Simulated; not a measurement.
# K2Cl2, a composed functional: a self-consistent calculation at fixed positions

Program: an electronic-structure code (development build), plane waves with its own PAW datasets. The cell is strained, with displaced atoms. It was generated, and needn't be a real material.

## Input

Lengths are in Å, energies in eV and positions fractional. Keys for the starting density, mixing and convergence are left out.

```yaml
crystal:
  lattice:
    - [-3.242052, -0.012379, 3.248367]
    - [3.218625, 0.004102, 3.22494]
    - [0.016481, 6.453074, -0.008277]
  atoms:
    - { symbol: K, position: [0.997168, 0.959904, 0.088009] }
    - { symbol: K, position: [0.43618, 0.499746, 0.471834] }
    - { symbol: Cl, position: [0.051631, 0.019882, 0.541456] }
    - { symbol: Cl, position: [0.489669, 0.492391, 0.028826] }
kpoints:
  mp_grid: { grid: [4, 4, 3], shift: [0.5, 0.0, 0.0] }
magnetization:
  spin_polarized: false
scf:
  occupations: { method: fermi_dirac }
  lower_state_search: "off"
hamiltonian:
  pseudopotentials: { kind: paw }
  xc: { exchange: { slater: 0.31, rpbe: 0.69 }, correlation: vwn5 }
basis:
  ecutwfc: 420
```

## Result

- Free energy: -5259.8364 eV per cell, -1314.9591 eV per atom (its zero depends on the PAW datasets)
- Energy extrapolated to zero smearing: -5259.8364 eV per cell
- Valence electrons: 32
- k-points at the start of the run: 24
- Spin: not polarised

Electrons near each atom are the smooth valence density's integral over a sphere (radii in Å: K 1.40, Cl 1.28). The spheres may overlap, only waves up to 11 Å⁻¹ are summed, and the values aren't ionic charges.

| Atom | Electrons |
|---|---|
| K 1 | 7.83 |
| K 2 | 7.86 |
| Cl 3 | 6.25 |
| Cl 4 | 6.24 |

Long-wave Fourier components of the smooth valence density, as its integral over the cell times exp(-iG·r), in electrons:

| h k l | d, Å | Re | Im |
|---|---|---|---|
| 0 0 1 | 6.453 | -0.91 | -4.80 |
| 1 0 0 | 4.589 | 0.24 | -4.59 |
| 0 1 0 | 4.556 | -0.24 | 0.72 |
| 1 0 -1 | 3.750 | 1.72 | 3.74 |
| 1 0 1 | 3.730 | 1.66 | 3.34 |
| 0 1 1 | 3.725 | 2.68 | 1.66 |
| 0 1 -1 | 3.719 | 0.91 | 1.59 |
| 1 1 0 | 3.237 | 17.7 | 2.26 |
| 1 -1 0 | 3.230 | 18.1 | 0.13 |
| 0 0 2 | 3.227 | 14.6 | -6.33 |
| 1 1 -1 | 2.896 | -1.55 | 4.21 |
| 1 -1 -1 | 2.894 | -0.21 | 1.01 |
| 1 1 1 | 2.890 | 1.38 | -2.15 |
| 1 -1 1 | 2.883 | -0.37 | -5.24 |

This state isn't known to be the ground state.
